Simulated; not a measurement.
# Lu, r2SCAN: a self-consistent calculation at fixed positions

Program: an electronic-structure code (development build), plane waves with its own PAW datasets. The cell is a known structure type with other elements put in, then strained and with its atoms displaced. It was generated, and needn't be a real material.

## Input

Lengths are in Å, energies in eV and positions fractional. Keys for the starting density, mixing and convergence are left out.

```yaml
crystal:
  lattice:
    - [-0.008367, 2.577693, 2.509405]
    - [2.588585, -0.03549, 2.536528]
    - [2.525769, 2.542, 0.027326]
  atoms:
    - { symbol: Lu, position: [0.99556, 0.070023, 0.994815] }
kpoints:
  mp_grid: { grid: [6, 6, 6], shift: [0.0, 0.5, 0.0] }
magnetization:
  spin_polarized: false
scf:
  occupations: { method: fermi_dirac, width: 0.0892 }
  lower_state_search: "off"
hamiltonian:
  pseudopotentials: { kind: paw }
  xc: r2scan
basis:
  ecutwfc: 500
```

## Result

- Free energy: -14743.5958 eV per cell, -14743.5958 eV per atom (its zero depends on the PAW datasets)
- Energy extrapolated to zero smearing: -14743.5740 eV per cell
- Valence electrons: 25
- k-points at the start of the run: 108
- Spin: not polarised

Electrons near each atom are the smooth valence density's integral over a sphere (radii in Å: Lu 1.40). The spheres may overlap, only waves up to 11 Å⁻¹ are summed, and the values aren't ionic charges.

| Atom | Electrons |
|---|---|
| Lu 1 | 22.72 |

Long-wave Fourier components of the smooth valence density, as its integral over the cell times exp(-iG·r), in electrons:

| h k l | d, Å | Re | Im |
|---|---|---|---|
| 0 1 0 | 2.991 | 15.4 | -7.26 |
| 1 0 0 | 2.948 | 16.9 | 0.47 |
| 1 1 1 | 2.937 | 15.7 | -6.25 |
| 0 0 1 | 2.895 | 16.7 | 0.55 |
| 1 0 1 | 2.577 | 15.5 | 0.94 |
| 0 1 1 | 2.560 | 14.2 | -6.14 |
| 1 1 0 | 2.509 | 14.0 | -6.13 |
| 1 -1 0 | 1.842 | 10.3 | 5.22 |
| 1 2 1 | 1.812 | 7.74 | -8.28 |
| 2 1 1 | 1.798 | 10.5 | -3.87 |
| 0 1 -1 | 1.797 | 9.99 | -5.11 |
| 1 1 2 | 1.792 | 10.5 | -3.80 |
| 1 0 -1 | 1.773 | 11.0 | -0.05 |
| 1 -1 1 | 1.564 | 8.07 | 4.41 |

This state isn't known to be the ground state.
